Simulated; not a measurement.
# Gd3Pb3Au3, PBE: a self-consistent calculation at fixed positions

Program: an electronic-structure code (development build), plane waves with its own PAW datasets. The cell is a slab in vacuum. It was generated, and needn't be a real material.

## Input

Lengths are in Å, energies in eV and positions fractional. Keys for the starting density, mixing and convergence are left out.

```yaml
crystal:
  lattice:
    - [4.843173, 0.0, 0.0]
    - [2.426471, 4.062741, 0.0]
    - [0.0, 0.0, 27.09433718]
  atoms:
    - { symbol: Gd, position: [0.7292, 0.787129, 0.38216957] }
    - { symbol: Gd, position: [0.093192, 0.092303, 0.53522185] }
    - { symbol: Gd, position: [0.422534, 0.43118, 0.68628131] }
    - { symbol: Pb, position: [0.090383, 0.092637, 0.31371869] }
    - { symbol: Pb, position: [0.380722, 0.455085, 0.45409591] }
    - { symbol: Pb, position: [0.755442, 0.784776, 0.60921368] }
    - { symbol: Au, position: [0.407407, 0.401925, 0.34747066] }
    - { symbol: Au, position: [0.733852, 0.794372, 0.49951339] }
    - { symbol: Au, position: [0.087409, 0.089212, 0.64468714] }
kpoints:
  mp_grid: { grid: [4, 5, 1], shift: [0.0, 0.0, 0.0] }
magnetization:
  spin_polarized: false
scf:
  occupations: { method: fermi_dirac, width: 0.0431 }
  lower_state_search: "off"
hamiltonian:
  pseudopotentials: { kind: paw }
  xc: pbe
efield:
  axis: 3
  dipole_correction: true
basis:
  ecutwfc: 420
```

## Result

- Free energy: -103144.8572 eV per cell, -11460.5397 eV per atom (its zero depends on the PAW datasets)
- Energy extrapolated to zero smearing: -103144.7221 eV per cell
- Valence electrons: 153
- k-points at the start of the run: 11
- Spin: not polarised

Electrons near each atom are the smooth valence density's integral over a sphere (radii in Å: Gd 1.40, Pb 1.40, Au 1.40). The spheres may overlap, only waves up to 11 Å⁻¹ are summed, and the values aren't ionic charges.

| Atom | Electrons |
|---|---|
| Gd 1 | 15.93 |
| Gd 2 | 15.88 |
| Gd 3 | 15.82 |
| Pb 4 | 12.05 |
| Pb 5 | 12.11 |
| Pb 6 | 12.14 |
| Au 7 | 17.99 |
| Au 8 | 17.95 |
| Au 9 | 17.96 |

Long-wave Fourier components of the smooth valence density, as the integral over the cell of the density times exp(-iG·r), in electrons:

| h k l | d, Å | Re | Im |
|---|---|---|---|
| 0 0 1 | 27.094 | -108 | -0.24 |
| 0 0 2 | 13.547 | 17.5 | 0.73 |
| 0 0 3 | 9.031 | 38.1 | -0.37 |
| 0 0 4 | 6.774 | -24.0 | -1.85 |
| 0 0 5 | 5.419 | -23.3 | 4.92 |
| 0 0 6 | 4.516 | 48.7 | -6.28 |
| 1 1 0 | 4.162 | -3.05 | 4.72 |
| 1 0 0 | 4.158 | -2.14 | -3.57 |
| 1 1 1 | 4.114 | 18.0 | 4.75 |
| 1 1 -1 | 4.114 | 1.57 | -9.02 |
| 1 0 1 | 4.110 | 1.92 | 3.02 |
| 1 0 -1 | 4.110 | -3.16 | -12.0 |
| 0 1 0 | 4.063 | 7.48 | -0.58 |
| 0 1 1 | 4.018 | -6.07 | -1.74 |

This state isn't known to be the ground state. Spin polarisation was switched off, and a magnetic state may lie much lower.
